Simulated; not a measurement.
# Fe8Y4B7Si, a composed functional: a self-consistent calculation at fixed positions

Program: an electronic-structure code (development build), plane waves with its own PAW datasets. The cell is a crystal's, with a point defect. It was generated, and needn't be a real material.

## Input

Lengths are in Å, energies in eV and positions fractional. Keys for the starting density, mixing and convergence are left out.

```yaml
crystal:
  lattice:
    - [1.824485, 1.828162, 4.850467]
    - [7.319378, 0.010631, -0.011901]
    - [1.845835, 5.456022, -4.847827]
  atoms:
    - { symbol: Fe, position: [0.114571, 0.06047, 0.64023] }
    - { symbol: Fe, position: [0.095704, 0.561955, 0.63304] }
    - { symbol: Fe, position: [0.616024, 0.325497, 0.115426] }
    - { symbol: Fe, position: [0.611238, 0.821366, 0.116831] }
    - { symbol: Fe, position: [0.3771, 0.192939, 0.864621] }
    - { symbol: Fe, position: [0.376178, 0.685699, 0.877124] }
    - { symbol: Fe, position: [0.876037, 0.442605, 0.3876] }
    - { symbol: Fe, position: [0.857971, 0.954663, 0.358854] }
    - { symbol: "Y", position: [0.992683, 0.012812, 0.000164] }
    - { symbol: "Y", position: [0.988701, 0.500184, 0.992118] }
    - { symbol: "Y", position: [0.519722, 0.224122, 0.527276] }
    - { symbol: "Y", position: [0.491272, 0.762477, 0.507868] }
    - { symbol: B, position: [0.05943, 0.158368, 0.316326] }
    - { symbol: B, position: [0.056868, 0.655218, 0.325791] }
    - { symbol: B, position: [0.551376, 0.41127, 0.796112] }
    - { symbol: B, position: [0.58908, 0.910449, 0.838311] }
    - { symbol: B, position: [0.427441, 0.116526, 0.196733] }
    - { symbol: B, position: [0.428481, 0.59768, 0.194645] }
    - { symbol: B, position: [0.920126, 0.353604, 0.674519] }
    - { symbol: Si, position: [0.91645, 0.832845, 0.672226] }
kpoints:
  mp_grid: { grid: [4, 3, 3], shift: [0.0, 0.0, 0.0] }
magnetization:
  spin_polarized: false
scf:
  occupations: { method: fermi_dirac }
  lower_state_search: "off"
hamiltonian:
  pseudopotentials: { kind: paw }
  xc: { exchange: { slater: 0.86, rpbe: 0.14 }, correlation: pbe }
basis:
  ecutwfc: 420
```

## Result

- Free energy: -51774.7696 eV per cell, -2588.7385 eV per atom (its zero depends on the PAW datasets)
- Energy extrapolated to zero smearing: -51774.3652 eV per cell
- Valence electrons: 197
- k-points at the start of the run: 19
- Spin: not polarised

Electrons near each atom are the smooth valence density's integral over a sphere (radii in Å: Fe 1.40, Y 1.40, B 1.15, Si 1.40). The spheres may overlap, only waves up to 11 Å⁻¹ are summed, and the values aren't ionic charges.

| Atom | Electrons |
|---|---|
| Fe 1 | 16.09 |
| Fe 2 | 16.46 |
| Fe 3 | 16.03 |
| Fe 4 | 16.05 |
| Fe 5 | 16.11 |
| Fe 6 | 16.08 |
| Fe 7 | 16.10 |
| Fe 8 | 16.23 |
| Y 9 | 8.98 |
| Y 10 | 8.99 |
| Y 11 | 9.04 |
| Y 12 | 9.02 |
| B 13 | 2.64 |
| B 14 | 2.62 |
| B 15 | 2.69 |
| B 16 | 2.84 |
| B 17 | 2.63 |
| B 18 | 2.58 |
| B 19 | 2.83 |
| Si 20 | 4.43 |

Long-wave Fourier components of the smooth valence density, as its integral over the cell times exp(-iG·r), in electrons:

| h k l | d, Å | Re | Im |
|---|---|---|---|
| 0 0 1 | 6.810 | 1.52 | 5.82 |
| 0 1 0 | 6.445 | 1.36 | -1.23 |
| 0 1 1 | 5.846 | 0.72 | -1.15 |
| 1 1 0 | 5.000 | -2.14 | -0.34 |
| 1 0 -1 | 4.851 | -78.7 | -4.54 |
| 1 0 0 | 4.841 | 0.01 | 4.52 |
| 1 1 -1 | 4.218 | 3.38 | 2.69 |
| 0 1 -1 | 4.016 | -1.79 | 2.58 |
| 1 1 1 | 3.865 | 3.48 | -1.57 |
| 1 -1 -1 | 3.605 | 0.72 | 2.17 |
| 0 1 2 | 3.590 | -4.46 | 0.94 |
| 0 2 1 | 3.428 | 15.5 | -0.14 |
| 1 0 -2 | 3.421 | -3.78 | 4.61 |
| 1 2 0 | 3.421 | 19.8 | 0.59 |

This state isn't known to be the ground state.
